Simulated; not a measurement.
# Sn3Gd, r2SCAN: a self-consistent calculation at fixed positions

Program: an electronic-structure code (development build), plane waves with its own PAW datasets. The cell is a slab in vacuum. It was generated, and needn't be a real material.

## Input

Lengths are in Å, energies in eV and positions fractional. Keys for the starting density, mixing and convergence are left out.

```yaml
crystal:
  lattice:
    - [4.569672, 0.0, 0.0]
    - [0.006051, -4.49589, 0.0]
    - [0.0, 0.0, 12.060001]
  atoms:
    - { symbol: Sn, position: [0.46971, 0.524444, 0.299097] }
    - { symbol: Sn, position: [0.481075, 0.010023, 0.098588] }
    - { symbol: Sn, position: [0.01894, 0.497088, 0.097381] }
    - { symbol: Gd, position: [0.987317, 0.007668, 0.290392] }
kpoints:
  mp_grid: { grid: [4, 4, 1], shift: [0.0, 0.0, 0.0] }
magnetization:
  spin_polarized: false
scf:
  occupations: { method: methfessel_paxton, width: 0.1733 }
hamiltonian:
  pseudopotentials: { kind: paw }
  xc: r2scan
basis:
  ecutwfc: 500
```

## Result

- Free energy: -27454.4154 eV per cell, -6863.6039 eV per atom (its zero depends on the PAW datasets)
- Energy extrapolated to zero smearing: -27454.4280 eV per cell
- Valence electrons: 60
- k-points at the start of the run: 10
- Spin: not polarised

Electrons near each atom are the smooth valence density's integral over a sphere (radii in Å: Sn 1.40, Gd 1.40). The spheres may overlap, only waves up to 11 Å⁻¹ are summed, and the values aren't ionic charges.

| Atom | Electrons |
|---|---|
| Sn 1 | 12.27 |
| Sn 2 | 12.17 |
| Sn 3 | 12.17 |
| Gd 4 | 15.88 |

Long-wave Fourier components of the smooth valence density, as its integral over the cell times exp(-iG·r), in electrons:

| h k l | d, Å | Re | Im |
|---|---|---|---|
| 0 0 1 | 12.060 | 13.6 | -45.0 |
| 0 0 2 | 6.030 | -15.3 | -8.15 |
| 1 0 0 | 4.570 | 3.03 | -3.52 |
| 0 1 0 | 4.496 | 2.94 | 0.13 |
| 1 0 1 | 4.273 | -2.32 | -4.68 |
| 1 0 -1 | 4.273 | 2.26 | 1.36 |
| 0 1 1 | 4.213 | 0.30 | -4.08 |
| 0 1 -1 | 4.213 | -0.52 | 2.06 |
| 0 0 3 | 4.020 | 11.6 | -3.65 |
| 1 0 2 | 3.642 | -4.48 | 0.28 |
| 1 0 -2 | 3.642 | -1.44 | -0.56 |
| 0 1 2 | 3.604 | -4.48 | -0.60 |
| 0 1 -2 | 3.604 | -1.89 | -1.21 |
| 1 1 0 | 3.207 | 2.47 | 1.05 |

This state isn't known to be the ground state.
